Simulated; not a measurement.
# Sn2P2O6H2, revPBE: a self-consistent calculation at fixed positions

Program: an electronic-structure code (development build), plane waves with its own PAW datasets. The cell is strained, with displaced atoms. It was generated, and needn't be a real material.

## Input

Lengths are in Å, energies in eV and positions fractional. Keys for the starting density, mixing and convergence are left out.

```yaml
crystal:
  lattice:
    - [4.658896, -0.026421, 4.114765]
    - [3.670783, -6.39922, -0.12306]
    - [2.542216, -0.05407, -4.278815]
  atoms:
    - { symbol: Sn, position: [0.754719, 0.26678, 0.821756] }
    - { symbol: Sn, position: [0.052109, 0.714844, 0.603636] }
    - { symbol: P, position: [0.397393, 0.289591, 0.262368] }
    - { symbol: P, position: [0.63954, 0.748238, 0.040694] }
    - { symbol: O, position: [0.595979, 0.159129, 0.158077] }
    - { symbol: O, position: [0.757307, 0.814144, 0.829712] }
    - { symbol: O, position: [0.124672, 0.43945, 0.946935] }
    - { symbol: O, position: [0.578745, 0.574299, 0.925844] }
    - { symbol: O, position: [0.384981, 0.398575, 0.454262] }
    - { symbol: O, position: [0.78527, 0.632309, 0.348032] }
    - { symbol: H, position: [0.266498, 0.145157, 0.367717] }
    - { symbol: H, position: [0.394476, 0.852339, 0.994027] }
kpoints:
  mp_grid: { grid: [4, 3, 4], shift: [0.0, 0.0, 0.5] }
magnetization:
  spin_polarized: false
scf:
  occupations: { method: fermi_dirac, width: 0.147 }
  lower_state_search: "off"
hamiltonian:
  pseudopotentials: { kind: paw }
  xc: revpbe
basis:
  ecutwfc: 420
```

## Result

- Free energy: -17020.4040 eV per cell, -1418.3670 eV per atom (its zero depends on the PAW datasets)
- Energy extrapolated to zero smearing: -17020.4040 eV per cell
- Valence electrons: 76
- k-points at the start of the run: 24
- Spin: not polarised

Electrons near each atom are the smooth valence density's integral over a sphere (radii in Å: Sn 1.40, P 1.39, O 0.95, H 0.66). The spheres may overlap, only waves up to 11 Å⁻¹ are summed, and the values aren't ionic charges.

| Atom | Electrons |
|---|---|
| Sn 1 | 11.95 |
| Sn 2 | 12.08 |
| P 3 | 8.25 |
| P 4 | 9.06 |
| O 5 | 5.86 |
| O 6 | 5.95 |
| O 7 | 5.69 |
| O 8 | 5.74 |
| O 9 | 6.00 |
| O 10 | 5.98 |
| H 11 | 0.67 |
| H 12 | 0.80 |

Long-wave Fourier components of the smooth valence density, as its integral over the cell times exp(-iG·r), in electrons:

| h k l | d, Å | Re | Im |
|---|---|---|---|
| 0 1 0 | 6.357 | -17.2 | 1.74 |
| 1 1 0 | 5.532 | -2.76 | 17.5 |
| 1 0 0 | 5.478 | -2.83 | 16.0 |
| 0 1 1 | 4.600 | -4.46 | -9.89 |
| 0 0 1 | 4.527 | 6.19 | 10.1 |
| 1 0 -1 | 4.220 | -1.72 | 0.63 |
| 1 -1 -1 | 3.535 | 0.15 | 21.6 |
| 1 1 1 | 3.510 | -0.51 | -1.58 |
| 1 2 0 | 3.503 | 3.54 | -12.9 |
| 1 1 -1 | 3.496 | -0.06 | -20.3 |
| 1 -1 0 | 3.462 | 0.08 | -7.93 |
| 0 2 1 | 3.241 | -4.59 | -6.99 |
| 0 2 0 | 3.179 | -17.8 | -2.64 |
| 0 1 -1 | 3.165 | 5.37 | -4.78 |

This state isn't known to be the ground state.
